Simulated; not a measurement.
# Na4Au4O8, r2SCAN: a self-consistent calculation at fixed positions

Program: an electronic-structure code (development build), plane waves with its own PAW datasets. The cell is a slab in vacuum. It was generated, and needn't be a real material.

## Input

Lengths are in Å, energies in eV and positions fractional. Keys for the starting density, mixing and convergence are left out.

```yaml
crystal:
  lattice:
    - [3.755692, 0.0, 0.0]
    - [0.200228, -5.654604, 0.0]
    - [0.0, 0.0, 27.61344889]
  atoms:
    - { symbol: Na, position: [0.343737, 0.742234, 0.30782102] }
    - { symbol: Na, position: [0.90768, 0.738924, 0.51161332] }
    - { symbol: Na, position: [0.843038, 0.25244, 0.35817515] }
    - { symbol: Na, position: [0.421187, 0.218582, 0.56748806] }
    - { symbol: Au, position: [0.35826, 0.739729, 0.44467493] }
    - { symbol: Au, position: [0.956398, 0.718614, 0.64801838] }
    - { symbol: Au, position: [0.374819, 0.221557, 0.43248953] }
    - { symbol: Au, position: [0.944593, 0.228067, 0.64358338] }
    - { symbol: O, position: [0.393618, 0.003361, 0.39092878] }
    - { symbol: O, position: [0.920859, 0.957306, 0.59651431] }
    - { symbol: O, position: [0.395619, 0.480249, 0.48567336] }
    - { symbol: O, position: [0.962925, 0.445002, 0.69217898] }
    - { symbol: O, position: [0.387343, 0.988168, 0.48465857] }
    - { symbol: O, position: [0.915269, 0.953796, 0.68906234] }
    - { symbol: O, position: [0.342027, 0.488431, 0.3904503] }
    - { symbol: O, position: [0.92091, 0.496519, 0.591543] }
kpoints:
  mp_grid: { grid: [5, 3, 1], shift: [0.0, 0.0, 0.0] }
magnetization:
  spin_polarized: false
scf:
  occupations: { method: fermi_dirac }
  lower_state_search: "off"
hamiltonian:
  pseudopotentials: { kind: paw }
  xc: r2scan
efield:
  axis: 3
  dipole_correction: true
  amplitude: 0.155
basis:
  ecutwfc: 500
```

## Result

- Free energy: -63139.7438 eV per cell, -3946.2340 eV per atom (its zero depends on the PAW datasets)
- Energy extrapolated to zero smearing: -63139.6473 eV per cell
- Valence electrons: 160
- k-points at the start of the run: 8
- Spin: not polarised

Electrons near each atom are the smooth valence density's integral over a sphere (radii in Å: Na 1.40, Au 1.40, O 0.95). The spheres may overlap, only waves up to 11 Å⁻¹ are summed, and the values aren't ionic charges.

| Atom | Electrons |
|---|---|
| Na 1 | 8.15 |
| Na 2 | 8.41 |
| Na 3 | 8.32 |
| Na 4 | 8.30 |
| Au 5 | 18.75 |
| Au 6 | 18.75 |
| Au 7 | 19.12 |
| Au 8 | 18.49 |
| O 9 | 5.95 |
| O 10 | 5.69 |
| O 11 | 5.74 |
| O 12 | 5.69 |
| O 13 | 5.85 |
| O 14 | 5.75 |
| O 15 | 5.72 |
| O 16 | 5.63 |

Long-wave Fourier components of the smooth valence density, as the integral over the cell of the density times exp(-iG·r), in electrons:

| h k l | d, Å | Re | Im |
|---|---|---|---|
| 0 0 1 | 27.613 | -119 | 13.9 |
| 0 0 2 | 13.807 | 32.7 | -8.58 |
| 0 0 3 | 9.204 | 30.0 | -16.0 |
| 0 0 4 | 6.903 | -35.4 | 40.3 |
| 0 1 0 | 5.655 | 1.22 | 0.39 |
| 0 1 1 | 5.540 | 0.20 | 0.29 |
| 0 1 -1 | 5.540 | -3.41 | 1.30 |
| 0 0 5 | 5.523 | 7.77 | -44.9 |
| 0 1 2 | 5.233 | 2.59 | 0.68 |
| 0 1 -2 | 5.233 | 1.24 | -0.87 |
| 0 1 3 | 4.818 | -4.34 | -9.04 |
| 0 1 -3 | 4.818 | 2.51 | -7.27 |
| 0 0 6 | 4.602 | 10.3 | 27.8 |
| 0 1 4 | 4.374 | -2.06 | 21.3 |

This state isn't known to be the ground state.
